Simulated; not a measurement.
# LaRu2Si2, HSE06: a self-consistent calculation at fixed positions

Program: an electronic-structure code (development build), plane waves with its own PAW datasets. The cell is strained, with displaced atoms. It was generated, and needn't be a real material.

## Input

Lengths are in Å, energies in eV and positions fractional. Keys for the starting density, mixing and convergence are left out.

```yaml
crystal:
  lattice:
    - [-0.008061, 4.10363, -0.15671]
    - [4.094348, -0.008061, -0.048639]
    - [2.100494, 2.23256, -4.943992]
  atoms:
    - { symbol: La, position: [0.993026, 0.996007, 0.004005] }
    - { symbol: Ru, position: [0.705476, 0.248151, 0.508138] }
    - { symbol: Ru, position: [0.24494, 0.722949, 0.490819] }
    - { symbol: Si, position: [0.387741, 0.314564, 0.285477] }
    - { symbol: Si, position: [0.681575, 0.636661, 0.715793] }
kpoints:
  mp_grid: { grid: [3, 3, 3], shift: [0, 0, 0] }
magnetization:
  spin_polarized: false
scf:
  occupations: { method: gaussian, width: 0.0131 }
hamiltonian:
  pseudopotentials: { kind: paw }
  xc: hse06
basis:
  ecutwfc: 420
```

## Result

The hybrid ran on the mesh above. Its free energy and density were then corrected to a 5×5×4 mesh, by adding the change that a PBE run showed between the two meshes.

- Free energy: -19291.3706 eV per cell, -3858.2741 eV per atom (its zero depends on the PAW datasets)
- Valence electrons: 51
- k-points at the start of the run: 14
- Spin: not polarised

Electrons near each atom are the smooth valence density's integral over a sphere (radii in Å: La 1.40, Ru 1.40, Si 1.40). The spheres may overlap, only waves up to 11 Å⁻¹ are summed, and the values aren't ionic charges.

| Atom | Electrons |
|---|---|
| La 1 | 8.29 |
| Ru 2 | 15.80 |
| Ru 3 | 15.88 |
| Si 4 | 4.40 |
| Si 5 | 4.38 |

Long-wave Fourier components of the smooth valence density, as its integral over the cell times exp(-iG·r), in electrons:

| h k l | d, Å | Re | Im |
|---|---|---|---|
| 0 0 1 | 4.830 | -20.1 | -0.27 |
| 1 0 1 | 3.878 | 5.01 | 0.94 |
| 0 1 1 | 3.802 | 6.16 | -0.11 |
| 0 1 0 | 3.737 | 1.87 | -0.32 |
| 1 0 0 | 3.671 | 0.59 | 0.25 |
| 1 -1 0 | 2.903 | -12.9 | -1.98 |
| 1 1 1 | 2.887 | -12.5 | -4.70 |
| 1 0 2 | 2.630 | 4.06 | -0.35 |
| 0 1 2 | 2.561 | 0.92 | -0.20 |
| 1 1 2 | 2.559 | 18.6 | 4.20 |
| 1 -1 1 | 2.530 | 18.4 | 1.28 |
| 0 1 -1 | 2.502 | 4.19 | 0.33 |
| 1 -1 -1 | 2.448 | 17.4 | 1.15 |
| 1 0 -1 | 2.442 | 6.16 | 0.40 |

This state isn't known to be the ground state.
